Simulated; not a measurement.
# Ca2Si2Ni4Na4Cd2Sn2, r2SCAN: a self-consistent calculation at fixed positions

Program: an electronic-structure code (development build), plane waves with its own PAW datasets. The cell is a stack of two films. It was generated, and needn't be a real material.

## Input

Lengths are in Å, energies in eV and positions fractional. Keys for the starting density, mixing and convergence are left out.

```yaml
crystal:
  lattice:
    - [10.391504, 0.234407, -0.003771]
    - [-0.105424, -4.516059, 0.070847]
    - [-0.003296, -0.137682, 8.760531]
  atoms:
    - { symbol: Ca, position: [0.987197, 0.462291, 0.168266] }
    - { symbol: Ca, position: [0.475639, 0.964363, 0.294483] }
    - { symbol: Si, position: [0.736177, 0.944286, 0.063189] }
    - { symbol: Si, position: [0.243386, 0.970953, 0.055568] }
    - { symbol: Ni, position: [0.701527, 0.472211, 0.177701] }
    - { symbol: Ni, position: [0.194726, 0.946006, 0.285019] }
    - { symbol: Ni, position: [0.272965, 0.491232, 0.16277] }
    - { symbol: Ni, position: [0.780032, 0.949299, 0.287842] }
    - { symbol: Na, position: [0.590991, 0.390639, 0.877484] }
    - { symbol: Na, position: [0.072596, 0.355389, 0.521171] }
    - { symbol: Na, position: [0.252431, 0.384046, 0.871454] }
    - { symbol: Na, position: [0.74968, 0.378773, 0.500209] }
    - { symbol: Cd, position: [0.422695, 0.865266, 0.686836] }
    - { symbol: Cd, position: [0.907147, 0.869686, 0.69648] }
    - { symbol: Sn, position: [0.914068, 0.374648, 0.873137] }
    - { symbol: Sn, position: [0.410917, 0.340484, 0.511397] }
kpoints:
  mp_grid: { grid: [2, 4, 2], shift: [0.0, 0.0, 0.0] }
magnetization:
  spin_polarized: false
scf:
  occupations: { method: fermi_dirac }
  lower_state_search: "off"
hamiltonian:
  pseudopotentials: { kind: paw }
  xc: r2scan
basis:
  ecutwfc: 500
```

## Result

- Free energy: -62866.8437 eV per cell, -3929.1777 eV per atom (its zero depends on the PAW datasets)
- Energy extrapolated to zero smearing: -62866.6818 eV per cell
- Valence electrons: 204
- k-points at the start of the run: 12
- Spin: not polarised

Electrons near each atom are the smooth valence density's integral over a sphere (radii in Å: Ca 1.40, Si 1.40, Ni 1.38, Na 1.40, Cd 1.40, Sn 1.40). The spheres may overlap, only waves up to 11 Å⁻¹ are summed, and the values aren't ionic charges.

| Atom | Electrons |
|---|---|
| Ca 1 | 8.43 |
| Ca 2 | 8.45 |
| Si 3 | 3.48 |
| Si 4 | 3.47 |
| Ni 5 | 17.48 |
| Ni 6 | 17.58 |
| Ni 7 | 17.48 |
| Ni 8 | 17.67 |
| Na 9 | 8.23 |
| Na 10 | 8.22 |
| Na 11 | 8.43 |
| Na 12 | 8.28 |
| Cd 13 | 18.77 |
| Cd 14 | 18.77 |
| Sn 15 | 12.32 |
| Sn 16 | 12.35 |

Long-wave Fourier components of the smooth valence density, as its integral over the cell times exp(-iG·r), in electrons:

| h k l | d, Å | Re | Im |
|---|---|---|---|
| 1 0 0 | 10.383 | 0.90 | 1.68 |
| 0 0 1 | 8.757 | -5.14 | -24.7 |
| 1 0 1 | 6.695 | 5.58 | 3.41 |
| 1 0 -1 | 6.693 | 9.65 | 1.21 |
| 2 0 0 | 5.192 | -27.6 | 31.2 |
| 0 1 0 | 4.511 | -9.85 | -5.70 |
| 2 0 1 | 4.466 | -51.4 | 41.8 |
| 2 0 -1 | 4.465 | 17.4 | -68.9 |
| 0 0 2 | 4.379 | -50.8 | -17.5 |
| 1 -1 0 | 4.208 | -0.35 | -0.34 |
| 1 1 0 | 4.070 | 0.39 | -1.46 |
| 0 1 1 | 4.062 | -29.5 | -2.62 |
| 1 0 2 | 4.035 | -9.21 | -1.17 |
| 1 0 -2 | 4.034 | 0.46 | -7.69 |

This state isn't known to be the ground state.
